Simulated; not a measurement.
# Rh6Pb6, PBE: a self-consistent calculation at fixed positions

Program: an electronic-structure code (development build), plane waves with its own PAW datasets. The cell is strained, with displaced atoms. It was generated, and needn't be a real material.

## Input

Lengths are in Å, energies in eV and positions fractional. Keys for the starting density, mixing and convergence are left out.

```yaml
crystal:
  lattice:
    - [2.833422, 4.963628, 0.009531]
    - [-2.884456, 5.001676, 4.466091]
    - [2.872587, -4.977657, 4.431808]
  atoms:
    - { symbol: Rh, position: [0.466979, 0.763038, 0.305875] }
    - { symbol: Rh, position: [0.521606, 0.285981, 0.764577] }
    - { symbol: Rh, position: [0.57265, 0.981975, 0.01708] }
    - { symbol: Rh, position: [0.496557, 0.496372, 0.531814] }
    - { symbol: Rh, position: [0.090688, 0.704307, 0.268655] }
    - { symbol: Rh, position: [0.012058, 0.203631, 0.761855] }
    - { symbol: Pb, position: [0.236403, 0.43029, 0.054845] }
    - { symbol: Pb, position: [0.396203, 0.951643, 0.647902] }
    - { symbol: Pb, position: [0.733579, 0.065294, 0.427892] }
    - { symbol: Pb, position: [0.608101, 0.585543, 0.931055] }
    - { symbol: Pb, position: [0.982554, 0.925396, 0.982676] }
    - { symbol: Pb, position: [0.935748, 0.518433, 0.416721] }
kpoints:
  mp_grid: { grid: [4, 3, 3], shift: [0.5, 0.5, 0.5] }
magnetization:
  spin_polarized: false
scf:
  occupations: { method: fermi_dirac }
  lower_state_search: "off"
hamiltonian:
  pseudopotentials: { kind: paw }
  xc: pbe
basis:
  ecutwfc: 420
```

## Result

- Free energy: -109849.3056 eV per cell, -9154.1088 eV per atom (its zero depends on the PAW datasets)
- Energy extrapolated to zero smearing: -109849.1875 eV per cell
- Valence electrons: 186
- k-points at the start of the run: 18
- Spin: not polarised

Electrons near each atom are the smooth valence density's integral over a sphere (radii in Å: Rh 1.40, Pb 1.40). The spheres may overlap, only waves up to 11 Å⁻¹ are summed, and the values aren't ionic charges.

| Atom | Electrons |
|---|---|
| Rh 1 | 16.63 |
| Rh 2 | 16.53 |
| Rh 3 | 16.60 |
| Rh 4 | 16.35 |
| Rh 5 | 16.97 |
| Rh 6 | 16.45 |
| Pb 7 | 12.37 |
| Pb 8 | 12.39 |
| Pb 9 | 12.17 |
| Pb 10 | 12.32 |
| Pb 11 | 12.28 |
| Pb 12 | 12.19 |

Long-wave Fourier components of the smooth valence density, as its integral over the cell times exp(-iG·r), in electrons:

| h k l | d, Å | Re | Im |
|---|---|---|---|
| 0 1 0 | 6.648 | -2.12 | 8.37 |
| 0 0 1 | 6.615 | 1.43 | 3.05 |
| 1 1 -1 | 4.976 | -28.8 | 1.92 |
| 0 1 -1 | 4.973 | -32.1 | -9.64 |
| 1 0 0 | 4.935 | -25.4 | 1.84 |
| 1 1 0 | 4.816 | 8.66 | 7.76 |
| 1 0 -1 | 4.801 | 10.7 | 10.4 |
| 0 1 1 | 4.449 | 58.6 | 8.17 |
| 1 2 -1 | 3.479 | -18.4 | 21.5 |
| 1 1 -2 | 3.464 | -11.2 | 6.91 |
| 1 -1 0 | 3.445 | -5.38 | 13.5 |
| 1 0 1 | 3.441 | 0.34 | -13.5 |
| 1 2 0 | 3.326 | 0.05 | 0.43 |
| 0 2 0 | 3.324 | 16.1 | -0.07 |

This state isn't known to be the ground state.
